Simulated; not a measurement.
# Rb3Cl6Sc, r2SCAN: a self-consistent calculation at fixed positions

Program: an electronic-structure code (development build), plane waves with its own PAW datasets. The cell is strained, with displaced atoms. It was generated, and needn't be a real material.

## Input

Lengths are in Å, energies in eV and positions fractional. Keys for the starting density, mixing and convergence are left out.

```yaml
crystal:
  lattice:
    - [0.103808, 5.368914, 5.241895]
    - [5.298082, 0.133232, 5.21247]
    - [5.35035, 5.391758, 0.080964]
  atoms:
    - { symbol: Rb, position: [0.232111, 0.253005, 0.269532] }
    - { symbol: Rb, position: [0.741239, 0.746121, 0.753123] }
    - { symbol: Rb, position: [0.492261, 0.487488, 0.516321] }
    - { symbol: Cl, position: [0.220852, 0.777198, 0.774562] }
    - { symbol: Cl, position: [0.775059, 0.21664, 0.756538] }
    - { symbol: Cl, position: [0.76801, 0.215944, 0.23413] }
    - { symbol: Cl, position: [0.215208, 0.776671, 0.231489] }
    - { symbol: Cl, position: [0.757063, 0.781621, 0.242744] }
    - { symbol: Cl, position: [0.2454, 0.204659, 0.774386] }
    - { symbol: Sc, position: [0.973803, 0.992248, 0.017849] }
kpoints:
  mp_grid: { grid: [3, 3, 3], shift: [0.0, 0.0, 0.5] }
magnetization:
  spin_polarized: false
scf:
  occupations: { method: fermi_dirac, width: 0.1176 }
  lower_state_search: "off"
hamiltonian:
  pseudopotentials: { kind: paw }
  xc: r2scan
basis:
  ecutwfc: 500
```

## Result

- Free energy: -18498.0157 eV per cell, -1849.8016 eV per atom (its zero depends on the PAW datasets)
- Energy extrapolated to zero smearing: -18498.0157 eV per cell
- Valence electrons: 80
- k-points at the start of the run: 14
- Spin: not polarised

Electrons near each atom are the smooth valence density's integral over a sphere (radii in Å: Rb 1.40, Cl 1.28, Sc 1.40). The spheres may overlap, only waves up to 11 Å⁻¹ are summed, and the values aren't ionic charges.

| Atom | Electrons |
|---|---|
| Rb 1 | 7.43 |
| Rb 2 | 7.43 |
| Rb 3 | 7.60 |
| Cl 4 | 6.30 |
| Cl 5 | 6.30 |
| Cl 6 | 6.32 |
| Cl 7 | 6.29 |
| Cl 8 | 6.36 |
| Cl 9 | 6.30 |
| Sc 10 | 9.91 |

Long-wave Fourier components of the smooth valence density, as its integral over the cell times exp(-iG·r), in electrons:

| h k l | d, Å | Re | Im |
|---|---|---|---|
| 1 1 1 | 6.191 | 7.75 | 0.80 |
| 0 0 1 | 6.065 | 4.89 | -0.22 |
| 1 0 0 | 6.033 | 6.73 | 1.19 |
| 0 1 0 | 5.988 | 9.11 | 0.08 |
| 1 0 1 | 5.311 | 14.0 | -1.45 |
| 0 1 1 | 5.270 | 14.0 | 0.81 |
| 1 1 0 | 5.186 | 13.7 | 2.39 |
| 1 1 2 | 3.797 | 14.5 | -2.95 |
| 2 1 1 | 3.750 | 14.2 | 3.13 |
| 1 2 1 | 3.714 | 15.0 | 2.18 |
| 1 -1 0 | 3.687 | 14.7 | 0.88 |
| 1 0 -1 | 3.679 | 13.7 | 3.37 |
| 0 1 -1 | 3.672 | 14.4 | 2.64 |
| 2 1 2 | 3.241 | 0.78 | 0.67 |

This state isn't known to be the ground state.
